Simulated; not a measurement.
# Co2O4H2, r2SCAN: a self-consistent calculation at fixed positions

Program: an electronic-structure code (development build), plane waves with its own PAW datasets. The cell is a known structure type with other elements put in, at an estimated volume. It was generated, and needn't be a real material.

## Input

Lengths are in Å, energies in eV and positions fractional. Keys for the starting density, mixing and convergence are left out.

```yaml
crystal:
  lattice:
    - [4.58093532, 0.0, 0.0]
    - [0.0, 4.10626501, 0.0]
    - [0.0, 0.0, 2.75298204]
  atoms:
    - { symbol: Co, position: [0.0, 0.2749, 0.0] }
    - { symbol: Co, position: [0.5, 0.7251, 0.5] }
    - { symbol: O, position: [0.344, 0.4987, 0.0] }
    - { symbol: O, position: [0.844, 0.5013, 0.5] }
    - { symbol: O, position: [0.647, 0.9992, 0.0] }
    - { symbol: O, position: [0.147, 0.0008, 0.5] }
    - { symbol: H, position: [0.5166, 0.1998, 0.0] }
    - { symbol: H, position: [0.0166, 0.8002, 0.5] }
kpoints:
  mp_grid: { grid: [4, 5, 6], shift: [0.0, 0.0, 0.5] }
magnetization:
  spin_polarized: false
scf:
  occupations: { method: cold, width: 0.0433 }
  lower_state_search: "off"
hamiltonian:
  pseudopotentials: { kind: paw }
  xc: r2scan
basis:
  ecutwfc: 500
```

## Result

- Free energy: -12568.3937 eV per cell, -1571.0492 eV per atom (its zero depends on the PAW datasets)
- Energy extrapolated to zero smearing: -12568.3937 eV per cell
- Valence electrons: 60
- k-points at the start of the run: 27
- Spin: not polarised

Electrons near each atom are the smooth valence density's integral over a sphere (radii in Å: Co 1.39, O 0.95, H 0.66). The spheres may overlap, only waves up to 11 Å⁻¹ are summed, and the values aren't ionic charges.

| Atom | Electrons |
|---|---|
| Co 1 | 18.39 |
| Co 2 | 18.39 |
| O 3 | 5.88 |
| O 4 | 5.88 |
| O 5 | 5.95 |
| O 6 | 5.95 |
| H 7 | 1.01 |
| H 8 | 1.01 |

Long-wave Fourier components of the smooth valence density, as the integral over the cell of the density times exp(-iG·r), in electrons:

| h k l | d, Å | Re | Im |
|---|---|---|---|
| 0 1 0 | 4.106 | -4.00 | 0.00 |
| 1 1 0 | 3.058 | 0.03 | -23.8 |
| 1 -1 0 | 3.058 | -0.03 | 23.8 |
| 1 0 1 | 2.360 | 12.3 | -0.20 |
| 1 0 -1 | 2.360 | 12.3 | -0.20 |
| 2 0 0 | 2.291 | 17.4 | -0.42 |
| 0 1 1 | 2.287 | 0.00 | -21.8 |
| 0 1 -1 | 2.287 | 0.00 | -21.8 |
| 0 2 0 | 2.053 | -6.49 | 0.00 |
| 1 1 1 | 2.046 | -3.56 | 10.2 |
| 1 1 -1 | 2.046 | -3.56 | 10.2 |
| 1 -1 1 | 2.046 | -3.56 | 10.2 |
| 1 -1 -1 | 2.046 | -3.56 | 10.2 |
| 2 1 0 | 2.000 | -2.16 | -11.6 |

This state isn't known to be the ground state. Spin polarisation was switched off, and a magnetic state may lie much lower.
